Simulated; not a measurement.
# Pd3Bi, PBE: a self-consistent calculation at fixed positions

Program: an electronic-structure code (development build), plane waves with its own PAW datasets. The cell is a known structure type with other elements put in, then strained and with its atoms displaced. It was generated, and needn't be a real material.

## Input

Lengths are in Å, energies in eV and positions fractional. Keys for the starting density, mixing and convergence are left out.

```yaml
crystal:
  lattice:
    - [4.161172, -0.015762, 0.023134]
    - [-0.015762, 4.25146, 0.013341]
    - [0.023134, 0.013341, 3.937592]
  atoms:
    - { symbol: Pd, position: [0.003004, 0.49304, 0.490123] }
    - { symbol: Pd, position: [0.506671, 0.992484, 0.495356] }
    - { symbol: Pd, position: [0.498229, 0.496179, 0.994724] }
    - { symbol: Bi, position: [0.001606, 0.988323, 0.014801] }
kpoints:
  mp_grid: { grid: [4, 4, 5], shift: [0.0, 0.0, 0.0] }
magnetization:
  spin_polarized: false
scf:
  occupations: { method: fermi_dirac }
  lower_state_search: "off"
hamiltonian:
  pseudopotentials: { kind: paw }
  xc: pbe
basis:
  ecutwfc: 420
```

## Result

- Free energy: -33315.9211 eV per cell, -8328.9803 eV per atom (its zero depends on the PAW datasets)
- Energy extrapolated to zero smearing: -33315.8679 eV per cell
- Valence electrons: 69
- k-points at the start of the run: 42
- Spin: not polarised

Electrons near each atom are the smooth valence density's integral over a sphere (radii in Å: Pd 1.40, Bi 1.40). The spheres may overlap, only waves up to 11 Å⁻¹ are summed, and the values aren't ionic charges.

| Atom | Electrons |
|---|---|
| Pd 1 | 17.30 |
| Pd 2 | 17.31 |
| Pd 3 | 17.28 |
| Bi 4 | 12.90 |

Long-wave Fourier components of the smooth valence density, as its integral over the cell times exp(-iG·r), in electrons:

| h k l | d, Å | Re | Im |
|---|---|---|---|
| 0 1 0 | 4.251 | -3.91 | 0.48 |
| 1 0 0 | 4.161 | -3.88 | 0.07 |
| 0 0 1 | 3.937 | -3.93 | -1.75 |
| 1 -1 0 | 2.985 | -3.75 | 0.96 |
| 1 1 0 | 2.962 | -3.80 | 0.55 |
| 0 1 1 | 2.898 | -3.77 | -0.46 |
| 0 1 -1 | 2.879 | -3.86 | 0.93 |
| 1 0 1 | 2.876 | -3.77 | -1.90 |
| 1 0 -1 | 2.844 | -3.75 | 0.96 |
| 1 -1 1 | 2.383 | 33.8 | -1.39 |
| 1 1 1 | 2.382 | 33.8 | 1.60 |
| 1 -1 -1 | 2.374 | 33.6 | -2.64 |
| 1 1 -1 | 2.353 | 33.3 | 0.34 |
| 0 2 0 | 2.126 | 29.0 | 2.57 |

This state isn't known to be the ground state.
